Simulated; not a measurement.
# O7Be4S, r2SCAN: a self-consistent calculation at fixed positions

Program: an electronic-structure code (development build), plane waves with its own PAW datasets. The cell is a known structure type with other elements put in, then strained and with its atoms displaced. It was generated, and needn't be a real material.

## Input

Lengths are in Å, energies in eV and positions fractional. Keys for the starting density, mixing and convergence are left out.

```yaml
crystal:
  lattice:
    - [-0.076121, 3.810832, 3.699246]
    - [3.714284, -0.058166, 3.681291]
    - [3.639984, 3.718578, 0.016134]
  atoms:
    - { symbol: O, position: [0.704656, 0.761026, 0.765287] }
    - { symbol: O, position: [0.761375, 0.249684, 0.281619] }
    - { symbol: O, position: [0.735761, 0.257155, 0.749278] }
    - { symbol: O, position: [0.28083, 0.781126, 0.681304] }
    - { symbol: O, position: [0.261244, 0.741107, 0.232407] }
    - { symbol: O, position: [0.771461, 0.74279, 0.258524] }
    - { symbol: O, position: [0.22864, 0.26464, 0.750977] }
    - { symbol: Be, position: [0.634856, 0.615443, 0.641113] }
    - { symbol: Be, position: [0.138134, 0.615781, 0.607293] }
    - { symbol: Be, position: [0.657468, 0.576953, 0.108536] }
    - { symbol: Be, position: [0.612331, 0.128246, 0.631612] }
    - { symbol: S, position: [0.976467, 0.046764, 0.98366] }
kpoints:
  mp_grid: { grid: [4, 4, 4], shift: [0.0, 0.5, 0.5] }
magnetization:
  spin_polarized: false
scf:
  occupations: { method: fermi_dirac }
  lower_state_search: "off"
hamiltonian:
  pseudopotentials: { kind: paw }
  xc: r2scan
basis:
  ecutwfc: 500
```

## Result

- Free energy: -5261.6598 eV per cell, -438.4717 eV per atom (its zero depends on the PAW datasets)
- Energy extrapolated to zero smearing: -5261.6210 eV per cell
- Valence electrons: 56
- k-points at the start of the run: 32
- Spin: not polarised

Electrons near each atom are the smooth valence density's integral over a sphere (radii in Å: O 0.95, Be 1.31, S 1.32). The spheres may overlap, only waves up to 11 Å⁻¹ are summed, and the values aren't ionic charges.

| Atom | Electrons |
|---|---|
| O 1 | 6.06 |
| O 2 | 5.91 |
| O 3 | 5.86 |
| O 4 | 5.69 |
| O 5 | 5.71 |
| O 6 | 5.71 |
| O 7 | 5.89 |
| Be 8 | 5.73 |
| Be 9 | 4.47 |
| Be 10 | 4.99 |
| Be 11 | 5.17 |
| S 12 | 5.96 |

Long-wave Fourier components of the smooth valence density, as its integral over the cell times exp(-iG·r), in electrons:

| h k l | d, Å | Re | Im |
|---|---|---|---|
| 1 0 0 | 4.377 | 0.65 | 7.04 |
| 0 1 0 | 4.349 | 1.93 | 5.43 |
| 1 1 1 | 4.261 | 2.66 | -6.77 |
| 0 0 1 | 4.237 | -0.22 | 6.59 |
| 1 0 1 | 3.791 | 7.35 | -1.36 |
| 0 1 1 | 3.713 | 7.70 | 0.13 |
| 1 1 0 | 3.682 | 7.49 | -3.39 |
| 1 -1 0 | 2.708 | -2.96 | 2.51 |
| 2 1 1 | 2.654 | -2.73 | -0.25 |
| 0 1 -1 | 2.630 | -3.27 | -1.72 |
| 1 0 -1 | 2.615 | -1.90 | 3.13 |
| 1 2 1 | 2.614 | -2.39 | 2.93 |
| 1 1 2 | 2.601 | -1.59 | -1.47 |
| 2 0 1 | 2.307 | 7.45 | -2.81 |

This state isn't known to be the ground state.
